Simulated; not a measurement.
# CaSn2Li2, a composed functional: a self-consistent calculation at fixed positions

Program: an electronic-structure code (development build), plane waves with its own PAW datasets. The cell is a known structure type with other elements put in, then strained and with its atoms displaced. It was generated, and needn't be a real material.

## Input

Lengths are in Å, energies in eV and positions fractional. Keys for the starting density, mixing and convergence are left out.

```yaml
crystal:
  lattice:
    - [2.028502, 3.432407, 0.01607]
    - [-1.953096, 3.388871, 0.022733]
    - [-0.039254, -2.226287, 8.226012]
  atoms:
    - { symbol: Ca, position: [0.010465, 0.011237, 0.997836] }
    - { symbol: Sn, position: [0.218708, 0.206295, 0.612056] }
    - { symbol: Sn, position: [0.786444, 0.790838, 0.374366] }
    - { symbol: Li, position: [0.401542, 0.394137, 0.221332] }
    - { symbol: Li, position: [0.588521, 0.586549, 0.770984] }
kpoints:
  mp_grid: { grid: [5, 5, 3], shift: [0.5, 0.5, 0.0] }
magnetization:
  spin_polarized: false
scf:
  occupations: { method: gaussian, width: 0.1711 }
  lower_state_search: "off"
hamiltonian:
  pseudopotentials: { kind: paw }
  xc: { exchange: r2scan, correlation: pbe }
basis:
  ecutwfc: 500
```

## Result

- Free energy: -14307.4535 eV per cell, -2861.4907 eV per atom (its zero depends on the PAW datasets)
- Energy extrapolated to zero smearing: -14307.4332 eV per cell
- Valence electrons: 44
- k-points at the start of the run: 38
- Spin: not polarised

Electrons near each atom are the smooth valence density's integral over a sphere (radii in Å: Ca 1.40, Sn 1.40, Li 1.40). The spheres may overlap, only waves up to 11 Å⁻¹ are summed, and the values aren't ionic charges.

| Atom | Electrons |
|---|---|
| Ca 1 | 8.39 |
| Sn 2 | 12.26 |
| Sn 3 | 12.27 |
| Li 4 | 2.92 |
| Li 5 | 2.88 |

Long-wave Fourier components of the smooth valence density, as its integral over the cell times exp(-iG·r), in electrons:

| h k l | d, Å | Re | Im |
|---|---|---|---|
| 0 0 1 | 8.239 | -9.05 | -0.67 |
| 0 0 2 | 4.119 | 4.37 | 0.12 |
| 1 0 0 | 3.439 | 6.59 | -0.56 |
| 0 1 0 | 3.378 | 7.48 | -0.57 |
| 1 1 -1 | 3.373 | 8.65 | -1.42 |
| 1 0 -1 | 3.340 | -7.01 | 0.40 |
| 1 1 0 | 3.297 | -8.39 | -0.54 |
| 0 1 -1 | 3.276 | -7.37 | 0.07 |
| 1 0 1 | 3.030 | 11.5 | -0.20 |
| 0 1 1 | 2.994 | 10.6 | -0.13 |
| 1 1 -2 | 2.971 | 9.39 | -1.56 |
| 1 0 -2 | 2.837 | 23.8 | -2.09 |
| 1 1 1 | 2.822 | 23.4 | 0.27 |
| 0 1 -2 | 2.793 | 23.3 | -1.60 |

This state isn't known to be the ground state.
